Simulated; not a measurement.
# Co4Ti2, r2SCAN: a self-consistent calculation at fixed positions

Program: an electronic-structure code (development build), plane waves with its own PAW datasets. The cell is strained, with displaced atoms. It was generated, and needn't be a real material.

## Input

Lengths are in Å, energies in eV and positions fractional. Keys for the starting density, mixing and convergence are left out.

```yaml
crystal:
  lattice:
    - [-0.023458, 3.300109, 3.306515]
    - [3.248237, 0.00917, 3.273887]
    - [3.280261, 3.299503, -0.022853]
  atoms:
    - { symbol: Co, position: [0.616963, 0.600307, 0.63967] }
    - { symbol: Co, position: [0.12326, 0.606934, 0.629501] }
    - { symbol: Co, position: [0.61185, 0.650711, 0.092818] }
    - { symbol: Co, position: [0.640505, 0.153894, 0.586734] }
    - { symbol: Ti, position: [0.025549, 0.981441, 0.000823] }
    - { symbol: Ti, position: [0.234043, 0.262673, 0.245839] }
kpoints:
  mp_grid: { grid: [5, 5, 5], shift: [0.5, 0.5, 0.0] }
magnetization:
  spin_polarized: false
scf:
  occupations: { method: fermi_dirac }
  lower_state_search: "off"
hamiltonian:
  pseudopotentials: { kind: paw }
  xc: r2scan
basis:
  ecutwfc: 500
```

## Result

- Free energy: -25535.5066 eV per cell, -4255.9178 eV per atom (its zero depends on the PAW datasets)
- Energy extrapolated to zero smearing: -25535.3778 eV per cell
- Valence electrons: 92
- k-points at the start of the run: 63
- Spin: not polarised

Electrons near each atom are the smooth valence density's integral over a sphere (radii in Å: Co 1.39, Ti 1.40). The spheres may overlap, only waves up to 11 Å⁻¹ are summed, and the values aren't ionic charges.

| Atom | Electrons |
|---|---|
| Co 1 | 17.43 |
| Co 2 | 17.33 |
| Co 3 | 17.34 |
| Co 4 | 17.41 |
| Ti 5 | 11.04 |
| Ti 6 | 11.04 |

Long-wave Fourier components of the smooth valence density, as its integral over the cell times exp(-iG·r), in electrons:

| h k l | d, Å | Re | Im |
|---|---|---|---|
| 1 0 0 | 3.822 | -10.6 | 9.54 |
| 0 0 1 | 3.821 | -10.1 | 11.9 |
| 1 1 1 | 3.785 | -10.9 | -12.3 |
| 0 1 0 | 3.772 | -14.6 | 9.25 |
| 1 1 0 | 3.301 | 3.67 | -0.81 |
| 1 0 1 | 3.295 | -2.21 | -2.68 |
| 0 1 1 | 3.276 | 0.60 | 1.33 |
| 1 0 -1 | 2.345 | 10.7 | -1.66 |
| 2 1 1 | 2.336 | 11.1 | -2.55 |
| 0 1 -1 | 2.329 | 12.5 | 12.6 |
| 1 1 2 | 2.326 | 11.7 | -0.69 |
| 1 -1 0 | 2.320 | 10.7 | 1.15 |
| 1 2 1 | 2.306 | 11.6 | 1.51 |
| 2 1 0 | 1.999 | 12.7 | 22.6 |

This state isn't known to be the ground state.
